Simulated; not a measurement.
# Os4V2, PBE: a self-consistent calculation at fixed positions

Program: an electronic-structure code (development build), plane waves with its own PAW datasets. The cell is a known structure type with other elements put in, at an estimated volume. It was generated, and needn't be a real material.

## Input

Lengths are in Å, energies in eV and positions fractional. Keys for the starting density, mixing and convergence are left out.

```yaml
crystal:
  lattice:
    - [0.0, 3.397513, 3.397513]
    - [3.397513, 0.0, 3.397513]
    - [3.397513, 3.397513, 0.0]
  atoms:
    - { symbol: Os, position: [0.625, 0.625, 0.625] }
    - { symbol: Os, position: [0.125, 0.625, 0.625] }
    - { symbol: Os, position: [0.625, 0.625, 0.125] }
    - { symbol: Os, position: [0.625, 0.125, 0.625] }
    - { symbol: V, position: [0.0, 0.0, 0.0] }
    - { symbol: V, position: [0.25, 0.25, 0.25] }
kpoints:
  mp_grid: { grid: [5, 5, 5], shift: [0.0, 0.0, 0.0] }
magnetization:
  spin_polarized: false
scf:
  occupations: { method: fermi_dirac, width: 0.019 }
  lower_state_search: "off"
hamiltonian:
  pseudopotentials: { kind: paw }
  xc: pbe
basis:
  ecutwfc: 420
```

## Result

- Free energy: -51358.6592 eV per cell, -8559.7765 eV per atom (its zero depends on the PAW datasets)
- Energy extrapolated to zero smearing: -51358.6541 eV per cell
- Valence electrons: 90
- k-points at the start of the run: 10
- Spin: not polarised

Electrons near each atom are the smooth valence density's integral over a sphere (radii in Å: Os 1.40, V 1.40). The spheres may overlap, only waves up to 11 Å⁻¹ are summed, and the values aren't ionic charges.

| Atom | Electrons |
|---|---|
| Os 1 | 15.96 |
| Os 2 | 15.96 |
| Os 3 | 15.96 |
| Os 4 | 15.96 |
| V 5 | 12.40 |
| V 6 | 12.40 |

Long-wave Fourier components of the smooth valence density, as its integral over the cell times exp(-iG·r), in electrons:

| h k l | d, Å | Re | Im |
|---|---|---|---|
| 0 0 1 | 3.923 | -6.16 | 6.16 |
| 0 1 0 | 3.923 | -6.16 | 6.16 |
| 1 0 0 | 3.923 | -6.16 | 6.16 |
| 1 1 1 | 3.923 | -6.16 | -6.16 |
| 0 1 -1 | 2.402 | 13.8 | 0.00 |
| 1 0 -1 | 2.402 | 13.8 | 0.00 |
| 1 1 2 | 2.402 | 13.8 | 0.00 |
| 1 2 1 | 2.402 | 13.8 | 0.00 |
| 1 -1 0 | 2.402 | 13.8 | 0.00 |
| 2 1 1 | 2.402 | 13.8 | 0.00 |
| 1 2 2 | 2.049 | 13.3 | -13.3 |
| 2 1 2 | 2.049 | 13.3 | -13.3 |
| 0 1 2 | 2.049 | 13.3 | 13.3 |
| 0 2 1 | 2.049 | 13.3 | 13.3 |

This state isn't known to be the ground state.
